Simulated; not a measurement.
# Mn12Ge12Y12, r2SCAN: a self-consistent calculation at fixed positions

Program: an electronic-structure code (development build), plane waves with its own PAW datasets. The cell is a slab in vacuum. It was generated, and needn't be a real material.

## Input

Lengths are in Å, energies in eV and positions fractional. Keys for the starting density, mixing and convergence are left out.

```yaml
crystal:
  lattice:
    - [7.87319, 0.0, 0.0]
    - [0.21231, 7.956009, 0.0]
    - [0.0, 0.0, 27.05630697]
  atoms:
    - { symbol: Mn, position: [0.855563, 0.054173, 0.31415965] }
    - { symbol: Mn, position: [0.087727, 0.035088, 0.44458512] }
    - { symbol: Mn, position: [0.314331, 0.006676, 0.57438997] }
    - { symbol: Mn, position: [0.818653, 0.536769, 0.40622811] }
    - { symbol: Mn, position: [0.049862, 0.516653, 0.53407145] }
    - { symbol: Mn, position: [0.26821, 0.495778, 0.66275681] }
    - { symbol: Mn, position: [0.475193, 0.435367, 0.37973494] }
    - { symbol: Mn, position: [0.698098, 0.409425, 0.50868738] }
    - { symbol: Mn, position: [0.922216, 0.39152, 0.63567277] }
    - { symbol: Mn, position: [0.20982, 0.947923, 0.3419944] }
    - { symbol: Mn, position: [0.437526, 0.915858, 0.47086588] }
    - { symbol: Mn, position: [0.661993, 0.89748, 0.59708881] }
    - { symbol: Ge, position: [0.769164, 0.365368, 0.33233008] }
    - { symbol: Ge, position: [0.993996, 0.338932, 0.45792131] }
    - { symbol: Ge, position: [0.216919, 0.320627, 0.58845264] }
    - { symbol: Ge, position: [0.919436, 0.859181, 0.3890035] }
    - { symbol: Ge, position: [0.143264, 0.834315, 0.51844787] }
    - { symbol: Ge, position: [0.361567, 0.808021, 0.64943862] }
    - { symbol: Ge, position: [0.378633, 0.115979, 0.39510874] }
    - { symbol: Ge, position: [0.612302, 0.095539, 0.52281439] }
    - { symbol: Ge, position: [0.82816, 0.075165, 0.65222763] }
    - { symbol: Ge, position: [0.294665, 0.630115, 0.32654657] }
    - { symbol: Ge, position: [0.52563, 0.606405, 0.45389797] }
    - { symbol: Ge, position: [0.752214, 0.586488, 0.58230589] }
    - { symbol: "Y", position: [0.186446, 0.658399, 0.4291622] }
    - { symbol: "Y", position: [0.408493, 0.645388, 0.55586115] }
    - { symbol: "Y", position: [0.637283, 0.617422, 0.68584035] }
    - { symbol: "Y", position: [0.723664, 0.164297, 0.42194025] }
    - { symbol: "Y", position: [0.944652, 0.139999, 0.55139569] }
    - { symbol: "Y", position: [0.17376, 0.120647, 0.68081584] }
    - { symbol: "Y", position: [0.574722, 0.804899, 0.36332123] }
    - { symbol: "Y", position: [0.798487, 0.785779, 0.49303958] }
    - { symbol: "Y", position: [0.026485, 0.763543, 0.62068988] }
    - { symbol: "Y", position: [0.11529, 0.310461, 0.35587649] }
    - { symbol: "Y", position: [0.329667, 0.287625, 0.48574706] }
    - { symbol: "Y", position: [0.56053, 0.266276, 0.61616008] }
kpoints:
  mp_grid: { grid: [3, 3, 1], shift: [0.5, 0.0, 0.0] }
magnetization:
  spin_polarized: false
scf:
  occupations: { method: fermi_dirac }
  lower_state_search: "off"
hamiltonian:
  pseudopotentials: { kind: paw }
  xc: r2scan
efield:
  axis: 3
  dipole_correction: true
basis:
  ecutwfc: 500
```

## Result

- Free energy: -144788.5169 eV per cell, -4021.9032 eV per atom (its zero depends on the PAW datasets)
- Energy extrapolated to zero smearing: -144787.6846 eV per cell
- Valence electrons: 480
- k-points at the start of the run: 5
- Spin: not polarised

Electrons near each atom are the smooth valence density's integral over a sphere (radii in Å: Mn 1.40, Ge 1.40, Y 1.40). The spheres may overlap, only waves up to 11 Å⁻¹ are summed, and the values aren't ionic charges.

| Atom | Electrons |
|---|---|
| Mn 1 | 14.10 |
| Mn 2 | 14.49 |
| Mn 3 | 14.44 |
| Mn 4 | 14.45 |
| Mn 5 | 14.47 |
| Mn 6 | 14.24 |
| Mn 7 | 14.42 |
| Mn 8 | 14.47 |
| Mn 9 | 14.33 |
| Mn 10 | 14.26 |
| Mn 11 | 14.47 |
| Mn 12 | 14.44 |
| Ge 13 | 12.96 |
| Ge 14 | 13.32 |
| Ge 15 | 13.28 |
| Ge 16 | 13.15 |
| Ge 17 | 13.31 |
| Ge 18 | 13.12 |
| Ge 19 | 13.25 |
| Ge 20 | 13.29 |
| Ge 21 | 13.10 |
| Ge 22 | 12.94 |
| Ge 23 | 13.32 |
| Ge 24 | 13.30 |
| Y 25 | 8.97 |
| Y 26 | 8.98 |
| Y 27 | 8.79 |
| Y 28 | 8.97 |
| Y 29 | 8.99 |
| Y 30 | 8.81 |
| Y 31 | 8.88 |
| Y 32 | 8.97 |
| Y 33 | 8.93 |
| Y 34 | 8.88 |
| Y 35 | 8.97 |
| Y 36 | 8.92 |

Long-wave Fourier components of the smooth valence density, as the integral over the cell of the density times exp(-iG·r), in electrons:

| h k l | d, Å | Re | Im |
|---|---|---|---|
| 0 0 1 | 27.056 | -369 | -4.70 |
| 0 0 2 | 13.528 | 127 | 3.63 |
| 0 0 3 | 9.019 | 59.5 | 2.31 |
| 0 1 0 | 7.956 | -0.56 | -2.73 |
| 1 0 0 | 7.870 | 7.60 | -5.66 |
| 0 1 1 | 7.633 | -2.29 | -7.51 |
| 0 1 -1 | 7.633 | 3.57 | 9.96 |
| 1 0 1 | 7.557 | 1.23 | -0.85 |
| 1 0 -1 | 7.557 | -7.48 | 6.00 |
| 0 1 2 | 6.858 | 2.40 | 7.48 |
| 0 1 -2 | 6.858 | -2.81 | -4.14 |
| 1 0 2 | 6.803 | -6.62 | 3.87 |
| 1 0 -2 | 6.803 | -3.45 | 3.90 |
| 0 0 4 | 6.764 | -89.9 | -5.90 |

This state isn't known to be the ground state. Spin polarisation was switched off, and a magnetic state may lie much lower.
